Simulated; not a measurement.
# O2Pa2Br6, PBE: a self-consistent calculation at fixed positions

Program: an electronic-structure code (development build), plane waves with its own PAW datasets. The cell is strained, with displaced atoms. It was generated, and needn't be a real material.

## Input

Lengths are in Å, energies in eV and positions fractional. Keys for the starting density, mixing and convergence are left out.

```yaml
crystal:
  lattice:
    - [-0.022332, 4.074383, 0.071144]
    - [8.460626, -2.085971, 0.077579]
    - [3.630224, -0.178733, -8.308384]
  atoms:
    - { symbol: O, position: [0.733377, 0.454553, 0.576056] }
    - { symbol: O, position: [0.268376, 0.524548, 0.436894] }
    - { symbol: Pa, position: [0.190885, 0.391031, 0.692044] }
    - { symbol: Pa, position: [0.806603, 0.600191, 0.305626] }
    - { symbol: Br, position: [0.341113, 0.66755, 0.743923] }
    - { symbol: Br, position: [0.659059, 0.338965, 0.24437] }
    - { symbol: Br, position: [0.617026, 0.217628, 0.932226] }
    - { symbol: Br, position: [0.392954, 0.778751, 0.080571] }
    - { symbol: Br, position: [0.072359, 0.104931, 0.636046] }
    - { symbol: Br, position: [0.938808, 0.897329, 0.358203] }
kpoints:
  mp_grid: { grid: [5, 3, 2], shift: [0.5, 0.0, 0.5] }
magnetization:
  spin_polarized: false
scf:
  occupations: { method: fermi_dirac }
  lower_state_search: "off"
hamiltonian:
  pseudopotentials: { kind: paw }
  xc: pbe
basis:
  ecutwfc: 420
```

## Result

- Free energy: -45144.3666 eV per cell, -4514.4367 eV per atom (its zero depends on the PAW datasets)
- Energy extrapolated to zero smearing: -45144.3664 eV per cell
- Valence electrons: 80
- k-points at the start of the run: 15
- Spin: not polarised

Electrons near each atom are the smooth valence density's integral over a sphere (radii in Å: O 0.95, Pa 1.40, Br 1.40). The spheres may overlap, only waves up to 11 Å⁻¹ are summed, and the values aren't ionic charges.

| Atom | Electrons |
|---|---|
| O 1 | 5.74 |
| O 2 | 5.75 |
| Pa 3 | 9.86 |
| Pa 4 | 9.78 |
| Br 5 | 6.16 |
| Br 6 | 6.20 |
| Br 7 | 6.11 |
| Br 8 | 6.12 |
| Br 9 | 6.10 |
| Br 10 | 6.06 |

Long-wave Fourier components of the smooth valence density, as its integral over the cell times exp(-iG·r), in electrons:

| h k l | d, Å | Re | Im |
|---|---|---|---|
| 0 0 1 | 8.352 | -15.2 | -0.16 |
| 0 1 0 | 7.788 | -22.4 | -1.12 |
| 0 1 1 | 7.275 | 25.5 | 0.47 |
| 0 1 -1 | 4.836 | -0.36 | 0.43 |
| 0 1 2 | 4.474 | 0.90 | -0.32 |
| 0 2 1 | 4.210 | -17.5 | -1.83 |
| 0 0 2 | 4.176 | -9.55 | -1.84 |
| 1 0 0 | 3.944 | 0.48 | -0.03 |
| 1 -1 0 | 3.936 | 0.72 | 0.00 |
| 0 2 0 | 3.894 | 3.23 | 1.31 |
| 1 -1 -1 | 3.759 | 2.85 | -0.11 |
| 1 0 1 | 3.656 | 3.10 | 1.11 |
| 0 2 2 | 3.638 | 8.29 | 0.88 |
| 1 0 -1 | 3.482 | -22.1 | 0.73 |

This state isn't known to be the ground state.
